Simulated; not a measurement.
# Sc4Ni4Ge4, PBE: a self-consistent calculation at fixed positions

Program: an electronic-structure code (development build), plane waves with its own PAW datasets. The cell is a known structure type with other elements put in, at an estimated volume. It was generated, and needn't be a real material.

## Input

Lengths are in Å, energies in eV and positions fractional. Keys for the starting density, mixing and convergence are left out.

```yaml
crystal:
  lattice:
    - [6.438473, 0.0, 0.0]
    - [0.0, 4.056844, 0.0]
    - [0.0, 0.0, 6.993514]
  atoms:
    - { symbol: Sc, position: [0.0212, 0.25, 0.1803] }
    - { symbol: Sc, position: [0.4788, 0.75, 0.6803] }
    - { symbol: Sc, position: [0.5212, 0.25, 0.3197] }
    - { symbol: Sc, position: [0.9788, 0.75, 0.8197] }
    - { symbol: Ni, position: [0.142, 0.25, 0.5609] }
    - { symbol: Ni, position: [0.358, 0.75, 0.0609] }
    - { symbol: Ni, position: [0.642, 0.25, 0.9391] }
    - { symbol: Ni, position: [0.858, 0.75, 0.4391] }
    - { symbol: Ge, position: [0.7651, 0.25, 0.6229] }
    - { symbol: Ge, position: [0.7349, 0.75, 0.1229] }
    - { symbol: Ge, position: [0.2651, 0.25, 0.8771] }
    - { symbol: Ge, position: [0.2349, 0.75, 0.3771] }
kpoints:
  mp_grid: { grid: [3, 5, 3], shift: [0.5, 0.5, 0.5] }
magnetization:
  spin_polarized: false
scf:
  occupations: { method: fermi_dirac }
  lower_state_search: "off"
hamiltonian:
  pseudopotentials: { kind: paw }
  xc: pbe
basis:
  ecutwfc: 420
```

## Result

- Free energy: -49090.9798 eV per cell, -4090.9150 eV per atom (its zero depends on the PAW datasets)
- Energy extrapolated to zero smearing: -49090.8028 eV per cell
- Valence electrons: 172
- k-points at the start of the run: 12
- Spin: not polarised

Electrons near each atom are the smooth valence density's integral over a sphere (radii in Å: Sc 1.40, Ni 1.38, Ge 1.40). The spheres may overlap, only waves up to 11 Å⁻¹ are summed, and the values aren't ionic charges.

| Atom | Electrons |
|---|---|
| Sc 1 | 9.68 |
| Sc 2 | 9.68 |
| Sc 3 | 9.68 |
| Sc 4 | 9.68 |
| Ni 5 | 17.83 |
| Ni 6 | 17.83 |
| Ni 7 | 17.83 |
| Ni 8 | 17.83 |
| Ge 9 | 13.37 |
| Ge 10 | 13.37 |
| Ge 11 | 13.37 |
| Ge 12 | 13.37 |

Long-wave Fourier components of the smooth valence density, as its integral over the cell times exp(-iG·r), in electrons:

| h k l | d, Å | Re | Im |
|---|---|---|---|
| 1 0 1 | 4.737 | -26.0 | 0.00 |
| 1 0 -1 | 4.737 | -26.0 | 0.00 |
| 0 1 1 | 3.509 | 25.4 | 0.00 |
| 0 1 -1 | 3.509 | -25.4 | 0.00 |
| 0 0 2 | 3.497 | 24.9 | 0.00 |
| 2 0 0 | 3.219 | -25.7 | 0.00 |
| 1 1 1 | 3.081 | 10.3 | 0.00 |
| 1 1 -1 | 3.081 | 10.3 | 0.00 |
| 1 -1 1 | 3.081 | -10.3 | 0.00 |
| 1 -1 -1 | 3.081 | -10.3 | 0.00 |
| 1 0 2 | 3.073 | 6.79 | 0.00 |
| 1 0 -2 | 3.073 | -6.79 | 0.00 |
| 2 0 1 | 2.924 | 8.70 | 0.00 |
| 2 0 -1 | 2.924 | -8.70 | 0.00 |

This state isn't known to be the ground state.
